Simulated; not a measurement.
# Co6Ta2, r2SCAN: a self-consistent calculation at fixed positions

Program: an electronic-structure code (development build), plane waves with its own PAW datasets. The cell is a known structure type with other elements put in, at an estimated volume. It was generated, and needn't be a real material.

## Input

Lengths are in Å, energies in eV and positions fractional. Keys for the starting density, mixing and convergence are left out.

```yaml
crystal:
  lattice:
    - [5.159335, 0.0, 0.0]
    - [0.0, 4.287676, 0.0]
    - [0.0, 0.0, 4.582265]
  atoms:
    - { symbol: Co, position: [0.0, 0.5, 0.345] }
    - { symbol: Co, position: [0.5, 0.0, 0.655] }
    - { symbol: Co, position: [0.25, 0.0, 0.155] }
    - { symbol: Co, position: [0.75, 0.0, 0.155] }
    - { symbol: Co, position: [0.75, 0.5, 0.845] }
    - { symbol: Co, position: [0.25, 0.5, 0.845] }
    - { symbol: Ta, position: [0.0, 0.0, 0.655] }
    - { symbol: Ta, position: [0.5, 0.5, 0.345] }
kpoints:
  mp_grid: { grid: [4, 4, 4], shift: [0.5, 0.5, 0.5] }
magnetization:
  spin_polarized: false
scf:
  occupations: { method: fermi_dirac }
  lower_state_search: "off"
hamiltonian:
  pseudopotentials: { kind: paw }
  xc: r2scan
basis:
  ecutwfc: 500
```

## Result

- Free energy: -50677.0761 eV per cell, -6334.6345 eV per atom (its zero depends on the PAW datasets)
- Energy extrapolated to zero smearing: -50676.8907 eV per cell
- Valence electrons: 128
- k-points at the start of the run: 8
- Spin: not polarised

Electrons near each atom are the smooth valence density's integral over a sphere (radii in Å: Co 1.39, Ta 1.40). The spheres may overlap, only waves up to 11 Å⁻¹ are summed, and the values aren't ionic charges.

| Atom | Electrons |
|---|---|
| Co 1 | 16.99 |
| Co 2 | 16.99 |
| Co 3 | 16.98 |
| Co 4 | 16.98 |
| Co 5 | 16.98 |
| Co 6 | 16.98 |
| Ta 7 | 11.41 |
| Ta 8 | 11.41 |

Long-wave Fourier components of the smooth valence density, as the integral over the cell of the density times exp(-iG·r), in electrons:

| h k l | d, Å | Re | Im |
|---|---|---|---|
| 0 0 1 | 4.582 | 6.03 | 0.00 |
| 1 0 1 | 3.426 | 0.00 | -9.70 |
| 1 0 -1 | 3.426 | 0.00 | 9.70 |
| 1 1 0 | 3.298 | -11.9 | 0.00 |
| 1 -1 0 | 3.298 | -11.9 | 0.00 |
| 0 1 1 | 3.131 | 0.00 | -10.0 |
| 0 1 -1 | 3.131 | 0.00 | 10.0 |
| 1 1 1 | 2.677 | 7.01 | 0.00 |
| 1 1 -1 | 2.677 | 7.01 | 0.00 |
| 1 -1 1 | 2.677 | 7.01 | 0.00 |
| 1 -1 -1 | 2.677 | 7.01 | 0.00 |
| 2 0 0 | 2.580 | -12.4 | 0.00 |
| 0 0 2 | 2.291 | -26.7 | 0.00 |
| 2 0 1 | 2.248 | -40.2 | 0.00 |

This state isn't known to be the ground state. Spin polarisation was switched off, and a magnetic state may lie much lower.
